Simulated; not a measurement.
# Ga4S4, a composed functional: a self-consistent calculation at fixed positions

Program: an electronic-structure code (development build), plane waves with its own PAW datasets. The cell matches entry 9008966 of the Crystallography Open Database, at 1.003 times its volume per atom.

## Input

Lengths are in Å, energies in eV and positions fractional. Keys for the starting density, mixing and convergence are left out.

```yaml
crystal:
  lattice:
    - [3.58818502, 0.0, 0.0]
    - [-1.79409251, 3.10745831, 0.0]
    - [0.0, 0.0, 15.51377065]
  atoms:
    - { symbol: Ga, position: [0.33333, 0.66667, 0.17] }
    - { symbol: Ga, position: [0.66666, 0.33333, 0.67] }
    - { symbol: Ga, position: [0.33333, 0.66667, 0.33] }
    - { symbol: Ga, position: [0.66667, 0.33334, 0.83] }
    - { symbol: S, position: [0.33333, 0.66667, 0.6] }
    - { symbol: S, position: [0.66666, 0.33333, 0.1] }
    - { symbol: S, position: [0.33333, 0.66667, 0.9] }
    - { symbol: S, position: [0.66667, 0.33334, 0.4] }
kpoints:
  mp_grid: { grid: [6, 6, 2], shift: [0.0, 0.0, 0.5] }
magnetization:
  spin_polarized: false
scf:
  occupations: { method: cold, width: 0.1395 }
  lower_state_search: "off"
hamiltonian:
  pseudopotentials: { kind: paw }
  xc: { exchange: { pbe: 0.86, b88: 0.14 }, correlation: pbe }
basis:
  ecutwfc: 420
```

## Result

- Free energy: -18752.7855 eV per cell, -2344.0982 eV per atom (its zero depends on the PAW datasets)
- Energy extrapolated to zero smearing: -18752.7855 eV per cell
- Valence electrons: 76
- k-points at the start of the run: 7
- Spin: not polarised

Electrons near each atom are the smooth valence density's integral over a sphere (radii in Å: Ga 1.40, S 1.32). The spheres may overlap, only waves up to 11 Å⁻¹ are summed, and the values aren't ionic charges.

| Atom | Electrons |
|---|---|
| Ga 1 | 12.22 |
| Ga 2 | 12.22 |
| Ga 3 | 12.22 |
| Ga 4 | 12.22 |
| S 5 | 5.38 |
| S 6 | 5.38 |
| S 7 | 5.38 |
| S 8 | 5.38 |

Long-wave Fourier components of the smooth valence density, as its integral over the cell times exp(-iG·r), in electrons:

| h k l | d, Å | Re | Im |
|---|---|---|---|
| 0 0 2 | 7.757 | -19.3 | 0.00 |
| 0 0 4 | 3.878 | -28.9 | 0.00 |
| 0 1 0 | 3.107 | -24.2 | 0.00 |
| 1 0 0 | 3.107 | -24.2 | 0.00 |
| 1 -1 0 | 3.107 | -24.2 | 0.00 |
| 0 1 1 | 3.047 | 22.2 | 0.00 |
| 0 1 -1 | 3.047 | -22.2 | 0.00 |
| 1 0 1 | 3.047 | -22.2 | 0.00 |
| 1 0 -1 | 3.047 | 22.2 | 0.00 |
| 1 -1 1 | 3.047 | 22.2 | 0.00 |
| 1 -1 -1 | 3.047 | -22.2 | 0.00 |
| 0 1 2 | 2.885 | 8.16 | 0.00 |
| 0 1 -2 | 2.885 | 8.16 | 0.00 |
| 1 0 2 | 2.885 | 8.16 | 0.00 |

This state isn't known to be the ground state.
